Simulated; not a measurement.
# Fe2Rb2S4, r2SCAN: a self-consistent calculation at fixed positions

Program: an electronic-structure code (development build), plane waves with its own PAW datasets. The cell matches entry 1008339 of the Crystallography Open Database, at 1.001 times its volume per atom.

## Input

Lengths are in Å, energies in eV and positions fractional. Keys for the starting density, mixing and convergence are left out.

```yaml
crystal:
  lattice:
    - [3.6126756, 5.86440834, 0.0]
    - [3.6126756, -5.86440834, 0.0]
    - [2.03477214, 0.0, -5.03624885]
  atoms:
    - { symbol: Fe, position: [0.9976, 0.0024, 0.75] }
    - { symbol: Fe, position: [0.0024, 0.9976, 0.25] }
    - { symbol: Rb, position: [0.3553, 0.6447, 0.75] }
    - { symbol: Rb, position: [0.6447, 0.3553, 0.25] }
    - { symbol: S, position: [0.2966, 0.0844, 0.9019] }
    - { symbol: S, position: [0.9156, 0.7034, 0.5981] }
    - { symbol: S, position: [0.7034, 0.9156, 0.0981] }
    - { symbol: S, position: [0.0844, 0.2966, 0.4019] }
kpoints:
  mp_grid: { grid: [3, 3, 4], shift: [0.5, 0.5, 0.0] }
magnetization:
  spin_polarized: true
scf:
  occupations: { method: fermi_dirac, width: 0.1342 }
hamiltonian:
  pseudopotentials: { kind: paw }
  xc: r2scan
basis:
  ecutwfc: 500
```

## Result

- Free energy: -19159.5251 eV per cell, -2394.9406 eV per atom (its zero depends on the PAW datasets)
- Energy extrapolated to zero smearing: -19159.5206 eV per cell
- Valence electrons: 74
- k-points at the start of the run: 19 (the crystal's symmetry wasn't imposed)
- Spin: collinear
- Total spin moment of the cell: about 0.0 μB

Electrons near each atom are the smooth valence density's integral over a sphere (radii in Å: Fe 1.40, Rb 1.40, S 1.32). The spheres may overlap, only waves up to 11 Å⁻¹ are summed, and the values aren't ionic charges. The spin moments are the program's own, from other spheres that don't overlap.

| Atom | Electrons | Spin moment, μB |
|---|---|---|
| Fe 1 | 15.81 | -3.27 |
| Fe 2 | 15.81 | 3.27 |
| Rb 3 | 7.46 | 0.00 |
| Rb 4 | 7.46 | 0.00 |
| S 5 | 5.41 | 0.00 |
| S 6 | 5.41 | 0.00 |
| S 7 | 5.41 | 0.00 |
| S 8 | 5.41 | 0.00 |

Long-wave Fourier components of the smooth valence density, as its integral over the cell times exp(-iG·r), in electrons:

| h k l | d, Å | Re | Im |
|---|---|---|---|
| 1 -1 0 | 5.864 | 29.9 | 0.00 |
| 1 0 0 | 5.817 | 25.7 | 0.00 |
| 0 1 0 | 5.817 | 25.7 | 0.00 |
| 0 1 1 | 4.624 | -3.39 | 0.00 |
| 1 0 1 | 4.624 | 3.39 | 0.00 |
| 1 -1 1 | 3.821 | -2.87 | 0.00 |
| 1 -1 -1 | 3.821 | 2.87 | 0.00 |
| 2 -1 0 | 3.377 | 30.7 | 0.00 |
| 1 -2 0 | 3.377 | 30.7 | 0.00 |
| 1 1 0 | 3.350 | 24.3 | 0.00 |
| 1 0 -1 | 3.312 | -14.5 | 0.00 |
| 0 1 -1 | 3.312 | 14.5 | 0.00 |
| 2 -1 1 | 3.087 | -3.07 | 0.00 |
| 1 -2 -1 | 3.087 | 3.07 | 0.00 |

This state isn't known to be the ground state.
